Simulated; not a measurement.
# Ir2B2Ba, HSE06: a self-consistent calculation at fixed positions

Program: an electronic-structure code (development build), plane waves with its own PAW datasets. The cell is strained, with displaced atoms. It was generated, and needn't be a real material.

## Input

Lengths are in Å, energies in eV and positions fractional. Keys for the starting density, mixing and convergence are left out.

```yaml
crystal:
  lattice:
    - [0.037492, 3.762086, -0.023687]
    - [3.841653, 0.037492, -0.047075]
    - [2.007804, 1.934122, -5.617611]
  atoms:
    - { symbol: Ir, position: [0.76579, 0.222407, 0.510614] }
    - { symbol: Ir, position: [0.26385, 0.788206, 0.471569] }
    - { symbol: B, position: [0.406536, 0.346035, 0.241515] }
    - { symbol: B, position: [0.643073, 0.658089, 0.762746] }
    - { symbol: Ba, position: [0.035024, 0.046407, 0.95185] }
kpoints:
  mp_grid: { grid: [3, 3, 2], shift: [0, 0, 0] }
magnetization:
  spin_polarized: false
scf:
  occupations: { method: gaussian, width: 0.05 }
hamiltonian:
  pseudopotentials: { kind: paw }
  xc: hse06
basis:
  ecutwfc: 420
```

## Result

The hybrid ran on the mesh above. Its free energy and density were then corrected to a 5×5×3 mesh, by adding the change that a PBE run showed between the two meshes.

- Free energy: -30138.9070 eV per cell, -6027.7814 eV per atom (its zero depends on the PAW datasets)
- Valence electrons: 50
- k-points at the start of the run: 10
- Spin: not polarised

Electrons near each atom are the smooth valence density's integral over a sphere (radii in Å: Ir 1.40, B 1.15, Ba 1.40). The spheres may overlap, only waves up to 11 Å⁻¹ are summed, and the values aren't ionic charges.

| Atom | Electrons |
|---|---|
| Ir 1 | 16.17 |
| Ir 2 | 16.16 |
| B 3 | 2.60 |
| B 4 | 2.60 |
| Ba 5 | 7.53 |

Long-wave Fourier components of the smooth valence density, as its integral over the cell times exp(-iG·r), in electrons:

| h k l | d, Å | Re | Im |
|---|---|---|---|
| 0 0 1 | 5.581 | -21.5 | 0.52 |
| 0 1 1 | 3.659 | -0.25 | 0.07 |
| 0 1 0 | 3.604 | 7.37 | -1.45 |
| 1 0 1 | 3.578 | -0.85 | 0.89 |
| 1 0 0 | 3.551 | 2.10 | -0.60 |
| 0 0 2 | 2.790 | 17.7 | 3.69 |
| 1 1 1 | 2.714 | -12.9 | 0.28 |
| 0 1 2 | 2.705 | 2.86 | 0.72 |
| 1 -1 0 | 2.661 | -12.3 | 0.90 |
| 1 0 2 | 2.661 | 8.09 | 0.81 |
| 0 1 -1 | 2.640 | -1.91 | -0.90 |
| 1 0 -1 | 2.629 | 5.45 | -1.72 |
| 1 1 2 | 2.466 | 18.5 | -0.15 |
| 1 1 0 | 2.416 | 16.4 | -2.85 |

This state isn't known to be the ground state.
